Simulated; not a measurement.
# Li2Be2B2O6, a composed functional: a self-consistent calculation at fixed positions

Program: an electronic-structure code (development build), plane waves with its own PAW datasets. The cell is disordered. It was generated, and needn't be a real material.

## Input

Lengths are in Å, energies in eV and positions fractional. Keys for the starting density, mixing and convergence are left out.

```yaml
crystal:
  lattice:
    - [4.996221, 0.938677, 0.512025]
    - [-0.157567, 5.721681, -0.010562]
    - [-0.256641, 0.464326, 3.946427]
  atoms:
    - { symbol: Li, position: [0.494466, 0.037348, 0.341647] }
    - { symbol: Li, position: [0.989062, 0.108796, 0.182428] }
    - { symbol: Be, position: [0.736479, 0.270738, 0.67052] }
    - { symbol: Be, position: [0.749154, 0.879854, 0.845034] }
    - { symbol: B, position: [0.821347, 0.510366, 0.019904] }
    - { symbol: B, position: [0.428796, 0.490281, 0.924911] }
    - { symbol: O, position: [0.146455, 0.969638, 0.695209] }
    - { symbol: O, position: [0.095937, 0.378998, 0.549113] }
    - { symbol: O, position: [0.334908, 0.189171, 0.826997] }
    - { symbol: O, position: [0.094837, 0.659661, 0.747557] }
    - { symbol: O, position: [0.020694, 0.670897, 0.302358] }
    - { symbol: O, position: [0.294225, 0.795632, 0.068364] }
kpoints:
  mp_grid: { grid: [4, 3, 5], shift: [0.5, 0.5, 0.5] }
magnetization:
  spin_polarized: false
scf:
  occupations: { method: fermi_dirac }
  lower_state_search: "off"
hamiltonian:
  pseudopotentials: { kind: paw }
  xc: { exchange: r2scan, correlation: pbesol }
basis:
  ecutwfc: 500
```

## Result

- Free energy: -4304.9100 eV per cell, -358.7425 eV per atom (its zero depends on the PAW datasets)
- Energy extrapolated to zero smearing: -4304.8476 eV per cell
- Valence electrons: 52
- k-points at the start of the run: 30
- Spin: not polarised

Electrons near each atom are the smooth valence density's integral over a sphere (radii in Å: Li 1.40, Be 1.31, B 1.15, O 0.95). The spheres may overlap, only waves up to 11 Å⁻¹ are summed, and the values aren't ionic charges.

| Atom | Electrons |
|---|---|
| Li 1 | 2.83 |
| Li 2 | 3.02 |
| Be 3 | 1.76 |
| Be 4 | 1.61 |
| B 5 | 2.40 |
| B 6 | 2.27 |
| O 7 | 5.47 |
| O 8 | 5.44 |
| O 9 | 5.49 |
| O 10 | 5.51 |
| O 11 | 5.43 |
| O 12 | 5.47 |

Long-wave Fourier components of the smooth valence density, as its integral over the cell times exp(-iG·r), in electrons:

| h k l | d, Å | Re | Im |
|---|---|---|---|
| 0 1 0 | 5.620 | 0.05 | 4.23 |
| 1 0 0 | 5.042 | 12.0 | -17.2 |
| 1 1 0 | 4.071 | -2.87 | 2.53 |
| 0 0 1 | 3.952 | 1.85 | 7.09 |
| 1 -1 0 | 3.499 | -7.67 | -8.79 |
| 0 1 1 | 3.412 | 6.21 | 4.47 |
| 1 0 1 | 3.173 | 0.26 | -0.08 |
| 0 1 -1 | 3.078 | -2.77 | 2.62 |
| 1 0 -1 | 3.051 | -13.7 | -1.64 |
| 1 1 1 | 3.008 | 5.75 | -3.80 |
| 0 2 0 | 2.810 | -2.73 | -4.35 |
| 1 1 -1 | 2.690 | 6.36 | -1.45 |
| 1 -1 -1 | 2.673 | -3.31 | -7.14 |
| 1 2 0 | 2.629 | 0.41 | 1.79 |

This state isn't known to be the ground state.
